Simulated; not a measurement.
# Y2Cl2Mo2O8, LDA: a self-consistent calculation at fixed positions

Program: an electronic-structure code (development build), plane waves with its own PAW datasets. The cell is strained, with displaced atoms. It was generated, and needn't be a real material.

## Input

Lengths are in Å, energies in eV and positions fractional. Keys for the starting density, mixing and convergence are left out.

```yaml
crystal:
  lattice:
    - [4.93619, 3.564437, -0.084464]
    - [4.982249, -3.629564, 0.098291]
    - [1.94493, 0.152326, -6.436655]
  atoms:
    - { symbol: "Y", position: [0.220485, 0.226726, 0.890669] }
    - { symbol: "Y", position: [0.779594, 0.776891, 0.112659] }
    - { symbol: Cl, position: [0.010477, 0.010955, 0.238167] }
    - { symbol: Cl, position: [0.989338, 0.985987, 0.755901] }
    - { symbol: Mo, position: [0.363413, 0.363463, 0.266638] }
    - { symbol: Mo, position: [0.634285, 0.637787, 0.733098] }
    - { symbol: O, position: [0.294229, 0.289403, 0.541063] }
    - { symbol: O, position: [0.70531, 0.706061, 0.470125] }
    - { symbol: O, position: [0.461398, 0.455203, 0.792066] }
    - { symbol: O, position: [0.547192, 0.537075, 0.203026] }
    - { symbol: O, position: [0.509666, 0.894339, 0.852789] }
    - { symbol: O, position: [0.109416, 0.487853, 0.155523] }
    - { symbol: O, position: [0.488148, 0.114663, 0.152611] }
    - { symbol: O, position: [0.888351, 0.50856, 0.850139] }
kpoints:
  mp_grid: { grid: [3, 3, 3], shift: [0.0, 0.5, 0.0] }
magnetization:
  spin_polarized: false
scf:
  occupations: { method: cold, width: 0.0636 }
  lower_state_search: "off"
hamiltonian:
  pseudopotentials: { kind: paw }
  xc: lda
basis:
  ecutwfc: 420
```

## Result

- Free energy: -23721.7873 eV per cell, -1694.4134 eV per atom (its zero depends on the PAW datasets)
- Energy extrapolated to zero smearing: -23721.7873 eV per cell
- Valence electrons: 112
- k-points at the start of the run: 14
- Spin: not polarised

Electrons near each atom are the smooth valence density's integral over a sphere (radii in Å: Y 1.40, Cl 1.28, Mo 1.40, O 0.95). The spheres may overlap, only waves up to 11 Å⁻¹ are summed, and the values aren't ionic charges.

| Atom | Electrons |
|---|---|
| Y 1 | 8.98 |
| Y 2 | 8.93 |
| Cl 3 | 6.24 |
| Cl 4 | 6.23 |
| Mo 5 | 14.73 |
| Mo 6 | 14.73 |
| O 7 | 5.71 |
| O 8 | 5.78 |
| O 9 | 5.82 |
| O 10 | 5.81 |
| O 11 | 5.75 |
| O 12 | 5.76 |
| O 13 | 5.80 |
| O 14 | 5.74 |

Long-wave Fourier components of the smooth valence density, as its integral over the cell times exp(-iG·r), in electrons:

| h k l | d, Å | Re | Im |
|---|---|---|---|
| 0 0 1 | 6.433 | 17.0 | 0.12 |
| 0 1 0 | 5.807 | -16.6 | -0.56 |
| 1 0 0 | 5.657 | -16.4 | 0.15 |
| 1 0 1 | 4.780 | -5.12 | -0.32 |
| 1 1 0 | 4.748 | -24.0 | 0.12 |
| 0 1 1 | 4.633 | -5.61 | -0.21 |
| 1 1 1 | 4.489 | 17.0 | -0.01 |
| 0 1 -1 | 4.047 | 9.69 | -0.36 |
| 1 0 -1 | 3.861 | 9.46 | 0.39 |
| 1 -1 0 | 3.593 | 44.2 | -0.60 |
| 1 1 -1 | 3.382 | -27.7 | 0.01 |
| 0 0 2 | 3.216 | -26.8 | -0.98 |
| 1 -1 1 | 3.208 | -7.23 | 0.13 |
| 1 1 2 | 3.113 | -5.77 | -0.95 |

This state isn't known to be the ground state.
